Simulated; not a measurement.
# Lu3N3, PBE: a self-consistent calculation at fixed positions

Program: an electronic-structure code (development build), plane waves with its own PAW datasets. The cell is a known structure type with other elements put in, at an estimated volume. It was generated, and needn't be a real material.

## Input

Lengths are in Å, energies in eV and positions fractional. Keys for the starting density, mixing and convergence are left out.

```yaml
crystal:
  lattice:
    - [5.668432, 0.0, 0.0]
    - [-2.834216, 4.909008, 0.0]
    - [0.0, 0.0, 3.175674]
  atoms:
    - { symbol: Lu, position: [0.3333, 0.6667, 0.5] }
    - { symbol: Lu, position: [0.6667, 0.3333, 0.5] }
    - { symbol: Lu, position: [0.0, 0.0, 0.0] }
    - { symbol: "N", position: [0.3928, 0.0, 0.0] }
    - { symbol: "N", position: [0.6072, 0.6072, 0.0] }
    - { symbol: "N", position: [0.0, 0.3928, 0.0] }
kpoints:
  mp_grid: { grid: [4, 4, 6], shift: [0.0, 0.0, 0.5] }
magnetization:
  spin_polarized: false
scf:
  occupations: { method: fermi_dirac, width: 0.0147 }
  lower_state_search: "off"
hamiltonian:
  pseudopotentials: { kind: paw }
  xc: pbe
basis:
  ecutwfc: 420
```

## Result

- Free energy: -45355.9557 eV per cell, -7559.3260 eV per atom (its zero depends on the PAW datasets)
- Energy extrapolated to zero smearing: -45355.9529 eV per cell
- Valence electrons: 90
- k-points at the start of the run: 21
- Spin: not polarised

Electrons near each atom are the smooth valence density's integral over a sphere (radii in Å: Lu 1.40, N 1.02). The spheres may overlap, only waves up to 11 Å⁻¹ are summed, and the values aren't ionic charges.

| Atom | Electrons |
|---|---|
| Lu 1 | 23.14 |
| Lu 2 | 23.14 |
| Lu 3 | 23.17 |
| N 4 | 4.87 |
| N 5 | 4.86 |
| N 6 | 4.87 |

Long-wave Fourier components of the smooth valence density, as its integral over the cell times exp(-iG·r), in electrons:

| h k l | d, Å | Re | Im |
|---|---|---|---|
| 1 0 0 | 4.909 | -2.60 | 0.00 |
| 0 1 0 | 4.909 | -2.60 | 0.00 |
| 1 -1 0 | 4.909 | -2.62 | 0.00 |
| 0 0 1 | 3.176 | -6.47 | 0.00 |
| 1 1 0 | 2.834 | 45.5 | -7.61 |
| 2 -1 0 | 2.834 | 45.5 | 7.61 |
| 1 -2 0 | 2.834 | 45.5 | -7.61 |
| 1 0 1 | 2.666 | 30.3 | 0.00 |
| 1 0 -1 | 2.666 | 30.3 | 0.00 |
| 0 1 1 | 2.666 | 30.3 | 0.00 |
| 0 1 -1 | 2.666 | 30.3 | 0.00 |
| 1 -1 1 | 2.666 | 30.3 | 0.00 |
| 1 -1 -1 | 2.666 | 30.3 | 0.00 |
| 2 0 0 | 2.454 | 4.03 | 0.00 |

This state isn't known to be the ground state.
